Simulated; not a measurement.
# W2B4, PBE: a self-consistent calculation at fixed positions

Program: an electronic-structure code (development build), plane waves with its own PAW datasets. The cell matches entry 1510851 of the Crystallography Open Database, at 0.986 times its volume per atom.

## Input

Lengths are in Å, energies in eV and positions fractional. Keys for the starting density, mixing and convergence are left out.

```yaml
crystal:
  lattice:
    - [6.01236523, 0.0, 0.0]
    - [-1.50309131, 2.60343378, 0.0]
    - [0.0, 0.0, 3.03604536]
  atoms:
    - { symbol: W, position: [0.0, 0.0, 0.0] }
    - { symbol: W, position: [0.5, 0.0, 0.0] }
    - { symbol: B, position: [0.16665, 0.6667, 0.5] }
    - { symbol: B, position: [0.66665, 0.6667, 0.5] }
    - { symbol: B, position: [0.3333, 0.3333, 0.5] }
    - { symbol: B, position: [0.8333, 0.3333, 0.5] }
kpoints:
  mp_grid: { grid: [4, 7, 6], shift: [0.0, 0.0, 0.0] }
magnetization:
  spin_polarized: false
scf:
  occupations: { method: fermi_dirac }
hamiltonian:
  pseudopotentials: { kind: paw }
  xc: pbe
basis:
  ecutwfc: 420
```

## Result

- Free energy: -21393.0330 eV per cell, -3565.5055 eV per atom (its zero depends on the PAW datasets)
- Energy extrapolated to zero smearing: -21393.0033 eV per cell
- Valence electrons: 40
- k-points at the start of the run: 60
- Spin: not polarised

Electrons near each atom are the smooth valence density's integral over a sphere (radii in Å: W 1.40, B 1.15). The spheres may overlap, only waves up to 11 Å⁻¹ are summed, and the values aren't ionic charges.

| Atom | Electrons |
|---|---|
| W 1 | 13.24 |
| W 2 | 13.24 |
| B 3 | 3.83 |
| B 4 | 3.83 |
| B 5 | 3.83 |
| B 6 | 3.83 |

Long-wave Fourier components of the smooth valence density, as its integral over the cell times exp(-iG·r), in electrons:

| h k l | d, Å | Re | Im |
|---|---|---|---|
| 0 0 1 | 3.036 | 9.17 | 0.00 |
| 0 1 0 | 2.603 | 10.0 | 0.00 |
| 2 -1 0 | 2.603 | 10.0 | 0.00 |
| 2 0 0 | 2.603 | 10.0 | 0.00 |
| 0 1 1 | 1.976 | 8.69 | 0.00 |
| 0 1 -1 | 1.976 | 8.69 | 0.00 |
| 2 -1 1 | 1.976 | 8.70 | 0.00 |
| 2 -1 -1 | 1.976 | 8.70 | 0.00 |
| 2 0 1 | 1.976 | 8.70 | 0.00 |
| 2 0 -1 | 1.976 | 8.70 | 0.00 |
| 0 0 2 | 1.518 | 4.11 | 0.00 |
| 2 -2 0 | 1.503 | 3.86 | 0.00 |
| 2 1 0 | 1.503 | 3.86 | 0.00 |
| 4 -1 0 | 1.503 | 3.86 | 0.00 |

This state isn't known to be the ground state.
